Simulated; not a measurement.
# RhO3Ca2, PBEsol with spin-orbit coupling: a self-consistent calculation at fixed positions

Program: an electronic-structure code (development build), plane waves with its own PAW datasets. The cell is a known structure type with other elements put in, then strained and with its atoms displaced. It was generated, and needn't be a real material.

## Input

Lengths are in Å, energies in eV and positions fractional. Keys for the starting density, mixing and convergence are left out.

```yaml
crystal:
  lattice:
    - [2.488336, 2.256859, -0.014817]
    - [2.437155, -2.202582, 0.032481]
    - [1.525235, 0.128624, -10.513453]
  atoms:
    - { symbol: Rh, position: [0.741447, 0.681216, 0.509217], spin: 1, spin_axis: [0.14356, 0.01211, -0.98957] }
    - { symbol: O, position: [0.120732, 0.195415, 0.506025] }
    - { symbol: O, position: [0.864598, 0.862957, 0.322809] }
    - { symbol: Ca, position: [0.278367, 0.381359, 0.27458] }
    - { symbol: Ca, position: [0.189495, 0.239609, 0.715991] }
    - { symbol: O, position: [0.688926, 0.723273, 0.678135] }
kpoints:
  mp_grid: { grid: [5, 6, 2], shift: [0.5, 0.0, 0.0] }
magnetization:
  noncollinear: true
  spin_orbit: true
scf:
  occupations: { method: fermi_dirac }
hamiltonian:
  pseudopotentials: { kind: paw_fr }
  xc: pbesol
basis:
  ecutwfc: 420
```

## Result

- Free energy: -11612.2250 eV per cell, -1935.3708 eV per atom (its zero depends on the PAW datasets)
- Energy extrapolated to zero smearing: -11612.1714 eV per cell
- Valence electrons: 55
- k-points at the start of the run: 60
- Spin: spinor wavefunctions, with every site's spin moment under 0.01 μB

Electrons near each atom are the smooth valence density's integral over a sphere (radii in Å: Rh 1.40, O 0.95, Ca 1.40). The spheres may overlap, only waves up to 11 Å⁻¹ are summed, and the values aren't ionic charges.

| Atom | Electrons |
|---|---|
| Rh 1 | 16.82 |
| O 2 | 5.59 |
| O 3 | 5.68 |
| Ca 4 | 8.73 |
| Ca 5 | 8.71 |
| O 6 | 5.79 |

Long-wave Fourier components of the smooth valence density, as its integral over the cell times exp(-iG·r), in electrons:

| h k l | d, Å | Re | Im |
|---|---|---|---|
| 0 0 1 | 10.517 | -30.8 | 1.06 |
| 0 0 2 | 5.258 | -1.83 | -2.86 |
| 0 0 3 | 3.506 | 0.09 | 3.14 |
| 1 0 0 | 3.322 | 5.36 | 4.56 |
| 1 0 1 | 3.274 | -5.37 | -10.5 |
| 0 1 0 | 3.259 | -4.94 | 4.12 |
| 0 1 1 | 3.184 | 3.17 | -6.46 |
| 1 0 -1 | 3.071 | -1.96 | -7.78 |
| 0 1 -1 | 3.047 | 2.22 | -7.99 |
| 1 0 2 | 2.961 | 1.99 | 14.9 |
| 0 1 2 | 2.872 | -0.29 | 10.7 |
| 0 1 -2 | 2.679 | -1.01 | 6.54 |
| 1 0 -2 | 2.678 | -0.15 | 9.38 |
| 0 0 4 | 2.629 | 18.8 | -1.86 |

This state isn't known to be the ground state.
